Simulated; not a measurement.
# S8Dy4Sb4, a composed functional: a self-consistent calculation at fixed positions

Program: an electronic-structure code (development build), plane waves with its own PAW datasets. The cell is a known structure type with other elements put in, then strained and with its atoms displaced. It was generated, and needn't be a real material.

## Input

Lengths are in Å, energies in eV and positions fractional. Keys for the starting density, mixing and convergence are left out.

```yaml
crystal:
  lattice:
    - [14.415987, 0.435871, 0.248088]
    - [0.129205, 4.171427, -0.032452]
    - [0.115945, -0.051165, 6.157305]
  atoms:
    - { symbol: S, position: [0.284493, 0.236927, 0.230305] }
    - { symbol: S, position: [0.209713, 0.765785, 0.739252] }
    - { symbol: S, position: [0.789094, 0.240116, 0.266281] }
    - { symbol: S, position: [0.703265, 0.765082, 0.784989] }
    - { symbol: S, position: [0.467119, 0.244377, 0.761456] }
    - { symbol: S, position: [0.026218, 0.752139, 0.260121] }
    - { symbol: S, position: [0.971282, 0.238461, 0.738881] }
    - { symbol: S, position: [0.537345, 0.773772, 0.21859] }
    - { symbol: Dy, position: [0.13105, 0.27175, 0.516404] }
    - { symbol: Dy, position: [0.365815, 0.789446, 0.98742] }
    - { symbol: Dy, position: [0.628193, 0.258913, 0.010019] }
    - { symbol: Dy, position: [0.86034, 0.736877, 0.548598] }
    - { symbol: Sb, position: [0.454299, 0.246695, 0.411359] }
    - { symbol: Sb, position: [0.0405, 0.715999, 0.905941] }
    - { symbol: Sb, position: [0.947096, 0.249267, 0.098675] }
    - { symbol: Sb, position: [0.549956, 0.733204, 0.625069] }
kpoints:
  mp_grid: { grid: [2, 4, 3], shift: [0.5, 0.0, 0.0] }
magnetization:
  spin_polarized: false
scf:
  occupations: { method: fermi_dirac }
  lower_state_search: "off"
hamiltonian:
  pseudopotentials: { kind: paw }
  xc:
    exchange: { pbe: { weight: 1.0, kappa: 0.891, mu: 0.1372 } }
    correlation: pbe
basis:
  ecutwfc: 420
```

## Result

- Free energy: -74732.4743 eV per cell, -4670.7796 eV per atom (its zero depends on the PAW datasets)
- Energy extrapolated to zero smearing: -74730.9769 eV per cell
- Valence electrons: 188
- k-points at the start of the run: 12
- Spin: not polarised

Electrons near each atom are the smooth valence density's integral over a sphere (radii in Å: S 1.32, Dy 1.40, Sb 1.40). The spheres may overlap, only waves up to 11 Å⁻¹ are summed, and the values aren't ionic charges.

| Atom | Electrons |
|---|---|
| S 1 | 5.32 |
| S 2 | 5.33 |
| S 3 | 5.31 |
| S 4 | 5.46 |
| S 5 | 5.77 |
| S 6 | 5.67 |
| S 7 | 5.75 |
| S 8 | 5.52 |
| Dy 9 | 17.93 |
| Dy 10 | 17.94 |
| Dy 11 | 18.00 |
| Dy 12 | 17.90 |
| Sb 13 | 13.44 |
| Sb 14 | 13.58 |
| Sb 15 | 13.52 |
| Sb 16 | 13.35 |

Long-wave Fourier components of the smooth valence density, as its integral over the cell times exp(-iG·r), in electrons:

| h k l | d, Å | Re | Im |
|---|---|---|---|
| 1 0 0 | 14.388 | -0.68 | 1.77 |
| 2 0 0 | 7.194 | 37.6 | -0.14 |
| 0 0 1 | 6.154 | 3.51 | 9.30 |
| 1 0 1 | 5.735 | -10.1 | 2.70 |
| 1 0 -1 | 5.584 | -8.52 | -0.85 |
| 3 0 0 | 4.796 | -0.33 | 2.81 |
| 2 0 1 | 4.764 | 14.4 | 1.99 |
| 2 0 -1 | 4.594 | -9.52 | -0.60 |
| 0 1 0 | 4.165 | -1.29 | -0.58 |
| 1 1 0 | 4.068 | -7.11 | -2.50 |
| 1 -1 0 | 3.937 | -4.41 | -2.69 |
| 3 0 1 | 3.852 | 67.7 | 1.34 |
| 3 0 -1 | 3.717 | 67.0 | 10.1 |
| 2 1 0 | 3.705 | -24.6 | 4.75 |

This state isn't known to be the ground state.
